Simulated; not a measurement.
# Bi2In2, r2SCAN: a self-consistent calculation at fixed positions

Program: an electronic-structure code (development build), plane waves with its own PAW datasets. The cell is a slab in vacuum. It was generated, and needn't be a real material.

## Input

Lengths are in Å, energies in eV and positions fractional. Keys for the starting density, mixing and convergence are left out.

```yaml
crystal:
  lattice:
    - [4.601872, 0.0, 0.0]
    - [-0.017821, -4.950047, 0.0]
    - [0.0, 0.0, 14.362624]
  atoms:
    - { symbol: Bi, position: [0.384843, 0.494799, 0.082519] }
    - { symbol: Bi, position: [0.587888, 0.98616, 0.250947] }
    - { symbol: In, position: [0.979945, 0.987712, 0.07977] }
    - { symbol: In, position: [0.982423, 0.482435, 0.24416] }
kpoints:
  mp_grid: { grid: [4, 4, 1], shift: [0.5, 0.5, 0.0] }
magnetization:
  spin_polarized: false
scf:
  occupations: { method: gaussian, width: 0.0191 }
  lower_state_search: "off"
hamiltonian:
  pseudopotentials: { kind: paw }
  xc: r2scan
basis:
  ecutwfc: 500
```

## Result

- Free energy: -36044.6884 eV per cell, -9011.1721 eV per atom (its zero depends on the PAW datasets)
- Energy extrapolated to zero smearing: -36044.6884 eV per cell
- Valence electrons: 56
- k-points at the start of the run: 8
- Spin: not polarised

Electrons near each atom are the smooth valence density's integral over a sphere (radii in Å: Bi 1.40, In 1.40). The spheres may overlap, only waves up to 11 Å⁻¹ are summed, and the values aren't ionic charges.

| Atom | Electrons |
|---|---|
| Bi 1 | 12.81 |
| Bi 2 | 12.80 |
| In 3 | 11.35 |
| In 4 | 11.37 |

Long-wave Fourier components of the smooth valence density, as its integral over the cell times exp(-iG·r), in electrons:

| h k l | d, Å | Re | Im |
|---|---|---|---|
| 0 0 1 | 14.363 | 24.0 | -40.4 |
| 0 0 2 | 7.181 | -11.8 | -21.8 |
| 0 1 0 | 4.950 | -0.01 | 0.28 |
| 0 0 3 | 4.787 | -0.11 | -0.04 |
| 0 1 1 | 4.680 | -1.33 | -0.14 |
| 0 1 -1 | 4.680 | -1.44 | 0.76 |
| 1 0 0 | 4.602 | 2.08 | 0.82 |
| 1 0 1 | 4.382 | 5.69 | -6.32 |
| 1 0 -1 | 4.382 | -1.93 | -4.02 |
| 0 1 2 | 4.076 | -0.98 | 2.15 |
| 0 1 -2 | 4.076 | -1.44 | -1.45 |
| 1 0 2 | 3.875 | -4.20 | -11.0 |
| 1 0 -2 | 3.875 | 5.23 | -7.05 |
| 0 0 4 | 3.591 | 9.76 | -15.0 |

This state isn't known to be the ground state.
